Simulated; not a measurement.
# Ca3Al7Ag2Br4Zn8N4, r2SCAN: a self-consistent calculation at fixed positions

Program: an electronic-structure code (development build), plane waves with its own PAW datasets. The cell is a stack of two films. It was generated, and needn't be a real material.

## Input

Lengths are in Å, energies in eV and positions fractional. Keys for the starting density, mixing and convergence are left out.

```yaml
crystal:
  lattice:
    - [8.411791, -0.005977, -0.0816]
    - [-0.004081, 5.750518, -0.010552]
    - [-0.10504, -0.019896, 10.867673]
  atoms:
    - { symbol: Ca, position: [0.140495, 0.425241, 0.346783] }
    - { symbol: Ca, position: [0.364399, 0.458259, 0.094155] }
    - { symbol: Al, position: [0.07164, 0.176123, 0.079156] }
    - { symbol: Al, position: [0.958859, 0.942126, 0.296131] }
    - { symbol: Al, position: [0.07089, 0.694777, 0.079029] }
    - { symbol: Al, position: [0.526554, 0.93028, 0.135881] }
    - { symbol: Al, position: [0.427441, 0.721699, 0.357889] }
    - { symbol: Al, position: [0.428306, 0.170047, 0.365599] }
    - { symbol: Al, position: [0.265334, 0.924886, 0.206771] }
    - { symbol: Ca, position: [0.738324, 0.431512, 0.212781] }
    - { symbol: Ag, position: [0.815787, 0.946477, 0.061432] }
    - { symbol: Ag, position: [0.672711, 0.956044, 0.352944] }
    - { symbol: Br, position: [0.936668, 0.665956, 0.811812] }
    - { symbol: Br, position: [0.174889, 0.16473, 0.887828] }
    - { symbol: Br, position: [0.435714, 0.17339, 0.623828] }
    - { symbol: Br, position: [0.692458, 0.700502, 0.563536] }
    - { symbol: Zn, position: [0.228921, 0.653562, 0.922848] }
    - { symbol: Zn, position: [0.88488, 0.154483, 0.79046] }
    - { symbol: Zn, position: [0.739525, 0.142762, 0.521452] }
    - { symbol: Zn, position: [0.384952, 0.643037, 0.658683] }
    - { symbol: Zn, position: [0.515774, 0.98636, 0.830371] }
    - { symbol: Zn, position: [0.573085, 0.480842, 0.8527] }
    - { symbol: Zn, position: [0.021858, 0.438152, 0.589688] }
    - { symbol: Zn, position: [0.09171, 0.926061, 0.589022] }
    - { symbol: "N", position: [0.410258, 0.692117, 0.815342] }
    - { symbol: "N", position: [0.684149, 0.177091, 0.891753] }
    - { symbol: "N", position: [0.945962, 0.172068, 0.621264] }
    - { symbol: "N", position: [0.176755, 0.694062, 0.547235] }
kpoints:
  mp_grid: { grid: [2, 3, 2], shift: [0.0, 0.0, 0.0] }
magnetization:
  spin_polarized: false
scf:
  occupations: { method: fermi_dirac, width: 0.0345 }
  lower_state_search: "off"
hamiltonian:
  pseudopotentials: { kind: paw }
  xc: r2scan
basis:
  ecutwfc: 500
```

## Result

- Free energy: -63768.9389 eV per cell, -2277.4621 eV per atom (its zero depends on the PAW datasets)
- Energy extrapolated to zero smearing: -63768.9189 eV per cell
- Valence electrons: 233
- k-points at the start of the run: 8
- Spin: not polarised

Electrons near each atom are the smooth valence density's integral over a sphere (radii in Å: Ca 1.40, Al 1.40, Ag 1.40, Br 1.40, Zn 1.40, N 1.02). The spheres may overlap, only waves up to 11 Å⁻¹ are summed, and the values aren't ionic charges.

| Atom | Electrons |
|---|---|
| Ca 1 | 8.51 |
| Ca 2 | 8.68 |
| Al 3 | 2.34 |
| Al 4 | 2.00 |
| Al 5 | 2.37 |
| Al 6 | 2.21 |
| Al 7 | 2.15 |
| Al 8 | 2.18 |
| Al 9 | 2.51 |
| Ca 10 | 8.34 |
| Ag 11 | 18.18 |
| Ag 12 | 18.59 |
| Br 13 | 6.12 |
| Br 14 | 6.27 |
| Br 15 | 6.18 |
| Br 16 | 6.15 |
| Zn 17 | 11.69 |
| Zn 18 | 11.47 |
| Zn 19 | 11.55 |
| Zn 20 | 11.77 |
| Zn 21 | 11.68 |
| Zn 22 | 11.52 |
| Zn 23 | 12.00 |
| Zn 24 | 12.45 |
| N 25 | 5.11 |
| N 26 | 4.74 |
| N 27 | 5.10 |
| N 28 | 5.04 |

Long-wave Fourier components of the smooth valence density, as its integral over the cell times exp(-iG·r), in electrons:

| h k l | d, Å | Re | Im |
|---|---|---|---|
| 0 0 1 | 10.866 | -3.77 | 31.8 |
| 1 0 0 | 8.411 | -0.96 | 19.6 |
| 1 0 -1 | 6.714 | -26.7 | -1.30 |
| 1 0 1 | 6.590 | 5.19 | -1.26 |
| 0 1 0 | 5.750 | 17.3 | 5.08 |
| 0 0 2 | 5.433 | 4.28 | 1.46 |
| 0 1 -1 | 5.090 | -3.55 | 11.4 |
| 0 1 1 | 5.075 | -5.12 | -1.24 |
| 1 -1 0 | 4.750 | -16.2 | 52.9 |
| 1 1 0 | 4.744 | 23.4 | 31.8 |
| 1 0 -2 | 4.604 | 25.8 | 22.5 |
| 1 0 2 | 4.524 | 7.92 | -28.5 |
| 1 1 -1 | 4.370 | -6.18 | -18.5 |
| 1 -1 -1 | 4.365 | 16.7 | 7.28 |

This state isn't known to be the ground state.
